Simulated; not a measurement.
# Lu2YIn, HSE06: a self-consistent calculation at fixed positions

Program: an electronic-structure code (development build), plane waves with its own PAW datasets. The cell is a known structure type with other elements put in, then strained and with its atoms displaced. It was generated, and needn't be a real material.

## Input

Lengths are in Å, energies in eV and positions fractional. Keys for the starting density, mixing and convergence are left out.

```yaml
crystal:
  lattice:
    - [-0.014257, 3.444836, 3.480871]
    - [3.466767, -0.007297, 3.473911]
    - [3.455824, 3.426933, 0.003646]
  atoms:
    - { symbol: Lu, position: [0.238796, 0.236119, 0.277485] }
    - { symbol: Lu, position: [0.715196, 0.764963, 0.768688] }
    - { symbol: "Y", position: [0.534014, 0.482187, 0.483878] }
    - { symbol: In, position: [0.991123, 0.013717, 0.995032] }
kpoints:
  mp_grid: { grid: [3, 3, 3], shift: [0, 0, 0] }
magnetization:
  spin_polarized: false
scf:
  occupations: { method: methfessel_paxton, width: 0.0956 }
hamiltonian:
  pseudopotentials: { kind: paw }
  xc: hse06
basis:
  ecutwfc: 420
```

## Result

The hybrid ran on the mesh above. Its free energy and density were then corrected to a 5×5×5 mesh, by adding the change that a PBE run showed between the two meshes.

- Free energy: -38915.2680 eV per cell, -9728.8170 eV per atom (its zero depends on the PAW datasets)
- Valence electrons: 74
- k-points at the start of the run: 14
- Spin: not polarised

Electrons near each atom are the smooth valence density's integral over a sphere (radii in Å: Lu 1.40, Y 1.40, In 1.40). The spheres may overlap, only waves up to 11 Å⁻¹ are summed, and the values aren't ionic charges.

| Atom | Electrons |
|---|---|
| Lu 1 | 23.19 |
| Lu 2 | 23.20 |
| Y 3 | 9.27 |
| In 4 | 11.83 |

Long-wave Fourier components of the smooth valence density, as its integral over the cell times exp(-iG·r), in electrons:

| h k l | d, Å | Re | Im |
|---|---|---|---|
| 1 0 0 | 4.012 | -0.32 | 1.63 |
| 0 1 0 | 4.001 | 6.08 | -1.62 |
| 1 1 1 | 3.990 | 2.90 | 0.00 |
| 0 0 1 | 3.984 | 1.39 | -0.27 |
| 1 1 0 | 3.476 | -22.2 | -6.13 |
| 0 1 1 | 3.468 | -22.2 | 6.33 |
| 1 0 1 | 3.439 | -22.3 | 0.07 |
| 1 0 -1 | 2.456 | 38.7 | 7.47 |
| 1 2 1 | 2.454 | 40.0 | -0.29 |
| 1 -1 0 | 2.451 | 39.1 | 3.94 |
| 2 1 1 | 2.449 | 39.6 | 3.66 |
| 0 1 -1 | 2.441 | 39.4 | 3.51 |
| 1 1 2 | 2.433 | 39.4 | -3.81 |
| 2 1 0 | 2.097 | 3.50 | 1.46 |

This state isn't known to be the ground state.
